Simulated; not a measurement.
# Lu2Co4TeZn, r2SCAN: a self-consistent calculation at fixed positions

Program: an electronic-structure code (development build), plane waves with its own PAW datasets. The cell is a stack of two films. It was generated, and needn't be a real material.

## Input

Lengths are in Å, energies in eV and positions fractional. Keys for the starting density, mixing and convergence are left out.

```yaml
crystal:
  lattice:
    - [4.704127, -0.004439, -0.012509]
    - [2.348219, 4.031555, -0.001767]
    - [-0.021908, 0.009075, 8.224947]
  atoms:
    - { symbol: Lu, position: [0.778553, 0.054314, 0.475151] }
    - { symbol: Lu, position: [0.095413, 0.404482, 0.332496] }
    - { symbol: Co, position: [0.60495, 0.884881, 0.10354] }
    - { symbol: Co, position: [0.429594, 0.734265, 0.394662] }
    - { symbol: Co, position: [0.100191, 0.900685, 0.112452] }
    - { symbol: Co, position: [0.58298, 0.393937, 0.110453] }
    - { symbol: Te, position: [0.249741, 0.423653, 0.842425] }
    - { symbol: Zn, position: [0.945734, 0.079348, 0.765434] }
kpoints:
  mp_grid: { grid: [5, 5, 3], shift: [0.5, 0.0, 0.0] }
magnetization:
  spin_polarized: false
scf:
  occupations: { method: fermi_dirac }
  lower_state_search: "off"
hamiltonian:
  pseudopotentials: { kind: paw }
  xc: r2scan
basis:
  ecutwfc: 500
```

## Result

- Free energy: -60329.0331 eV per cell, -7541.1291 eV per atom (its zero depends on the PAW datasets)
- Energy extrapolated to zero smearing: -60328.8103 eV per cell
- Valence electrons: 146
- k-points at the start of the run: 38
- Spin: not polarised

Electrons near each atom are the smooth valence density's integral over a sphere (radii in Å: Lu 1.40, Co 1.39, Te 1.40, Zn 1.40). The spheres may overlap, only waves up to 11 Å⁻¹ are summed, and the values aren't ionic charges.

| Atom | Electrons |
|---|---|
| Lu 1 | 23.06 |
| Lu 2 | 23.06 |
| Co 3 | 16.64 |
| Co 4 | 16.71 |
| Co 5 | 16.72 |
| Co 6 | 16.78 |
| Te 7 | 14.05 |
| Zn 8 | 11.22 |

Long-wave Fourier components of the smooth valence density, as its integral over the cell times exp(-iG·r), in electrons:

| h k l | d, Å | Re | Im |
|---|---|---|---|
| 0 0 1 | 8.225 | -0.73 | -41.3 |
| 0 0 2 | 4.112 | 6.68 | 7.72 |
| 1 0 0 | 4.067 | 4.00 | 1.26 |
| 1 1 0 | 4.060 | 15.8 | 14.7 |
| 0 1 0 | 4.034 | 10.1 | -4.57 |
| 1 0 -1 | 3.654 | -9.98 | -17.5 |
| 1 1 -1 | 3.646 | 13.1 | -7.22 |
| 1 0 1 | 3.637 | -9.53 | 0.88 |
| 1 1 1 | 3.636 | -8.04 | 5.31 |
| 0 1 1 | 3.625 | 7.00 | 9.41 |
| 0 1 -1 | 3.619 | -16.9 | -0.77 |
| 1 0 -2 | 2.900 | -39.8 | 8.57 |
| 1 1 -2 | 2.894 | 13.1 | 29.8 |
| 1 1 2 | 2.884 | 12.2 | -11.0 |

This state isn't known to be the ground state.
